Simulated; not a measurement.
# Li2Ti2, PBEsol +U: a self-consistent calculation at fixed positions

Program: an electronic-structure code (development build), plane waves with its own PAW datasets. The cell is a known structure type with other elements put in, at an estimated volume. It was generated, and needn't be a real material.

## Input

Lengths are in Å, energies in eV and positions fractional. Keys for the starting density, mixing and convergence are left out.

```yaml
crystal:
  lattice:
    - [2.95209585, 2.95209585, 0.0]
    - [0.0, 2.95209585, 2.95209585]
    - [2.95209585, 0.0, 2.95209585]
  atoms:
    - { symbol: Li, position: [0.0, 0.0, 0.0] }
    - { symbol: Li, position: [0.5, 0.5, 0.5] }
    - { symbol: Ti, position: [0.25, 0.25, 0.25], spin: 1.0 }
    - { symbol: Ti, position: [0.75, 0.75, 0.75], spin: -1.0 }
kpoints:
  mp_grid: { grid: [5, 5, 5], shift: [0.0, 0.0, 0.0] }
magnetization:
  spin_polarized: true
scf:
  occupations: { method: fermi_dirac, width: 0.0855 }
hamiltonian:
  pseudopotentials: { kind: paw }
  xc: pbesol
  hubbard:
    projectors: all-electron-ortho-atomic
    sites: [{ species: Ti, l: d, u: 6.53, j: 0.98 }]
basis:
  ecutwfc: 420
```

## Result

- Free energy: -5343.3682 eV per cell, -1335.8420 eV per atom (its zero depends on the PAW datasets)
- Energy extrapolated to zero smearing: -5343.3483 eV per cell
- Valence electrons: 30
- k-points at the start of the run: 63 (the crystal's symmetry wasn't imposed)
- Spin: collinear
- Total spin moment of the cell: about 0.0 μB

Electrons near each atom are the smooth valence density's integral over a sphere (radii in Å: Li 1.40, Ti 1.40). The spheres may overlap, only waves up to 11 Å⁻¹ are summed, and the values aren't ionic charges. The spin moments are the program's own, from other spheres that don't overlap.

| Atom | Electrons | Spin moment, μB |
|---|---|---|
| Li 1 | 3.50 | 0.00 |
| Li 2 | 3.50 | 0.00 |
| Ti 3 | 11.08 | 1.84 |
| Ti 4 | 11.08 | -1.84 |

Long-wave Fourier components of the smooth valence density, as its integral over the cell times exp(-iG·r), in electrons:

| h k l | d, Å | Re | Im |
|---|---|---|---|
| 0 1 1 | 2.952 | -10.7 | 0.00 |
| 1 0 1 | 2.952 | -10.7 | 0.00 |
| 1 1 0 | 2.952 | -10.7 | 0.00 |
| 0 1 -1 | 2.087 | 13.5 | 0.00 |
| 1 0 -1 | 2.087 | 13.5 | 0.00 |
| 1 1 2 | 2.087 | 13.4 | 0.00 |
| 1 2 1 | 2.087 | 13.4 | 0.00 |
| 1 -1 0 | 2.087 | 13.5 | 0.00 |
| 2 1 1 | 2.087 | 13.4 | 0.00 |
| 0 0 2 | 1.704 | -5.29 | 0.00 |
| 0 2 0 | 1.704 | -5.29 | 0.00 |
| 2 0 0 | 1.704 | -5.29 | 0.00 |
| 2 2 2 | 1.704 | -5.38 | 0.00 |
| 0 2 2 | 1.476 | 8.08 | 0.00 |

This state isn't known to be the ground state.
